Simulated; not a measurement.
# Ba4Fe2Mo2O12, PBE +U: a self-consistent calculation at fixed positions

Program: an electronic-structure code (development build), plane waves with its own PAW datasets. The cell matches entry 1533033 of the Crystallography Open Database, at 0.974 times its volume per atom.

## Input

Lengths are in Å, energies in eV and positions fractional. Keys for the starting density, mixing and convergence are left out.

```yaml
crystal:
  lattice:
    - [3.99938065, 7.9987613, 3.99938065]
    - [3.99938065, 0.0, 3.99938065]
    - [-3.99938065, 0.0, 3.99938065]
  atoms:
    - { symbol: Ba, position: [0.25, 0.25, 0.0] }
    - { symbol: Ba, position: [0.75, 0.25, 0.5] }
    - { symbol: Ba, position: [0.25, 0.75, 0.5] }
    - { symbol: Ba, position: [0.75, 0.75, 0.0] }
    - { symbol: Fe, position: [0.0, 0.5, 0.5] }
    - { symbol: Fe, position: [0.5, 0.5, 0.0] }
    - { symbol: Mo, position: [0.0, 0.0, 0.0] }
    - { symbol: Mo, position: [0.5, 0.0, 0.5] }
    - { symbol: O, position: [0.0, 0.2432, 0.7568] }
    - { symbol: O, position: [0.5, 0.2432, 0.2568] }
    - { symbol: O, position: [0.2432, 0.7568, 0.0] }
    - { symbol: O, position: [0.7432, 0.7568, 0.5] }
    - { symbol: O, position: [0.0, 0.7568, 0.2432] }
    - { symbol: O, position: [0.5, 0.7568, 0.7432] }
    - { symbol: O, position: [0.2568, 0.2432, 0.5] }
    - { symbol: O, position: [0.7568, 0.2432, 0.0] }
    - { symbol: O, position: [0.0, 0.2432, 0.2432] }
    - { symbol: O, position: [0.5, 0.2432, 0.7432] }
    - { symbol: O, position: [0.0, 0.7568, 0.7568] }
    - { symbol: O, position: [0.5, 0.7568, 0.2568] }
kpoints:
  mp_grid: { grid: [3, 4, 3], shift: [0.5, 0.0, 0.5] }
magnetization:
  spin_polarized: true
scf:
  occupations: { method: fermi_dirac }
hamiltonian:
  pseudopotentials: { kind: paw }
  xc: pbe
  hubbard:
    projectors: all-electron-ortho-atomic
    sites: [{ species: Fe, l: d, u_eff: 5.98 }]
basis:
  ecutwfc: 420
```

## Result

- Free energy: -49492.2552 eV per cell, -2474.6128 eV per atom (its zero depends on the PAW datasets)
- Energy extrapolated to zero smearing: -49492.2545 eV per cell
- Valence electrons: 172
- k-points at the start of the run: 19 (the crystal's symmetry wasn't imposed)
- Spin: collinear
- Total spin moment of the cell: about 8.1 μB

Electrons near each atom are the smooth valence density's integral over a sphere (radii in Å: Ba 1.40, Fe 1.40, Mo 1.40, O 0.95). The spheres may overlap, only waves up to 11 Å⁻¹ are summed, and the values aren't ionic charges. The spin moments are the program's own, from other spheres that don't overlap.

| Atom | Electrons | Spin moment, μB |
|---|---|---|
| Ba 1 | 7.43 | 0.00 |
| Ba 2 | 7.43 | 0.00 |
| Ba 3 | 7.43 | 0.00 |
| Ba 4 | 7.43 | 0.00 |
| Fe 5 | 15.76 | 3.44 |
| Fe 6 | 15.76 | 3.44 |
| Mo 7 | 13.57 | 0.02 |
| Mo 8 | 13.57 | 0.02 |
| O 9 | 5.74 | 0.03 |
| O 10 | 5.73 | 0.03 |
| O 11 | 5.73 | 0.03 |
| O 12 | 5.73 | 0.03 |
| O 13 | 5.74 | 0.03 |
| O 14 | 5.73 | 0.03 |
| O 15 | 5.73 | 0.03 |
| O 16 | 5.73 | 0.03 |
| O 17 | 5.73 | 0.03 |
| O 18 | 5.74 | 0.03 |
| O 19 | 5.73 | 0.03 |
| O 20 | 5.74 | 0.03 |

Long-wave Fourier components of the smooth valence density, as its integral over the cell times exp(-iG·r), in electrons:

| h k l | d, Å | Re | Im |
|---|---|---|---|
| 0 1 0 | 4.618 | -3.52 | 0.00 |
| 1 0 1 | 4.618 | -3.51 | 0.00 |
| 1 0 -1 | 4.618 | -3.51 | 0.00 |
| 2 1 0 | 4.618 | -3.52 | 0.00 |
| 1 1 1 | 3.999 | 44.4 | 0.00 |
| 1 1 -1 | 3.999 | 44.4 | 0.00 |
| 2 0 0 | 3.999 | 44.3 | 0.00 |
| 2 1 -1 | 3.577 | 0.06 | 0.00 |
| 0 1 1 | 3.577 | -0.06 | 0.00 |
| 0 1 -1 | 3.577 | 0.06 | 0.00 |
| 2 1 1 | 3.577 | -0.06 | 0.00 |
| 0 0 2 | 2.828 | 30.9 | 0.00 |
| 1 -1 1 | 2.828 | 30.9 | 0.00 |
| 1 -1 -1 | 2.828 | 30.9 | 0.00 |

This state isn't known to be the ground state.
